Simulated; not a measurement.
# O8P2H4Cs2, PBE: a self-consistent calculation at fixed positions

Program: an electronic-structure code (development build), plane waves with its own PAW datasets. The cell is a known structure type with other elements put in, then strained and with its atoms displaced. It was generated, and needn't be a real material.

## Input

Lengths are in Å, energies in eV and positions fractional. Keys for the starting density, mixing and convergence are left out.

```yaml
crystal:
  lattice:
    - [0.252925, 5.259848, 3.500446]
    - [-0.148001, -5.383748, 3.683027]
    - [5.336498, 0.264817, -3.513501]
  atoms:
    - { symbol: O, position: [0.289688, 0.051851, 0.023938] }
    - { symbol: O, position: [0.978589, 0.213975, 0.951341] }
    - { symbol: O, position: [0.965307, 0.241894, 0.443317] }
    - { symbol: O, position: [0.78135, 0.518108, 0.541685] }
    - { symbol: P, position: [0.002127, 0.999064, 0.986627] }
    - { symbol: P, position: [0.758776, 0.284653, 0.530141] }
    - { symbol: H, position: [0.284307, 0.908417, 0.902907] }
    - { symbol: H, position: [0.998922, 0.37188, 0.077901] }
    - { symbol: H, position: [0.128239, 0.23215, 0.574326] }
    - { symbol: H, position: [0.682796, 0.545652, 0.40247] }
    - { symbol: Cs, position: [0.528519, 0.522974, 0.020326] }
    - { symbol: Cs, position: [0.274696, 0.780741, 0.523828] }
    - { symbol: O, position: [0.930717, 0.019122, 0.225236] }
    - { symbol: O, position: [0.798654, 0.749708, 0.757785] }
    - { symbol: O, position: [0.493511, 0.01099, 0.246532] }
    - { symbol: O, position: [0.791168, 0.216042, 0.745999] }
kpoints:
  mp_grid: { grid: [4, 4, 4], shift: [0.0, 0.0, 0.5] }
magnetization:
  spin_polarized: false
scf:
  occupations: { method: gaussian, width: 0.0617 }
  lower_state_search: "off"
hamiltonian:
  pseudopotentials: { kind: paw }
  xc: pbe
basis:
  ecutwfc: 420
```

## Result

- Free energy: -17438.5467 eV per cell, -1089.9092 eV per atom (its zero depends on the PAW datasets)
- Energy extrapolated to zero smearing: -17438.5450 eV per cell
- Valence electrons: 80
- k-points at the start of the run: 32
- Spin: not polarised

Electrons near each atom are the smooth valence density's integral over a sphere (radii in Å: O 0.95, P 1.39, H 0.66, Cs 1.40). The spheres may overlap, only waves up to 11 Å⁻¹ are summed, and the values aren't ionic charges.

| Atom | Electrons |
|---|---|
| O 1 | 5.99 |
| O 2 | 6.14 |
| O 3 | 5.95 |
| O 4 | 6.18 |
| P 5 | 8.89 |
| P 6 | 8.81 |
| H 7 | 1.10 |
| H 8 | 0.99 |
| H 9 | 0.64 |
| H 10 | 0.83 |
| Cs 11 | 6.73 |
| Cs 12 | 6.73 |
| O 13 | 5.86 |
| O 14 | 6.02 |
| O 15 | 5.65 |
| O 16 | 5.91 |

Long-wave Fourier components of the smooth valence density, as its integral over the cell times exp(-iG·r), in electrons:

| h k l | d, Å | Re | Im |
|---|---|---|---|
| 0 0 1 | 5.376 | 1.43 | 1.40 |
| 0 1 -1 | 5.310 | 11.8 | 6.37 |
| 1 -1 0 | 5.308 | -0.91 | 1.88 |
| 1 0 0 | 5.289 | 10.3 | 12.6 |
| 0 1 0 | 5.233 | 10.9 | -9.95 |
| 1 0 -1 | 4.999 | 6.11 | -12.3 |
| 1 -1 1 | 3.929 | 17.8 | 0.58 |
| 1 -1 -1 | 3.641 | 12.2 | 0.69 |
| 1 1 -1 | 3.589 | -1.03 | 0.11 |
| 1 0 1 | 3.151 | -9.96 | -3.12 |
| 1 -2 1 | 3.133 | 8.39 | -12.3 |
| 0 1 -2 | 3.107 | -13.7 | -7.01 |
| 2 -1 0 | 3.072 | 3.95 | 16.1 |
| 0 1 1 | 3.060 | 7.39 | -10.8 |

This state isn't known to be the ground state.
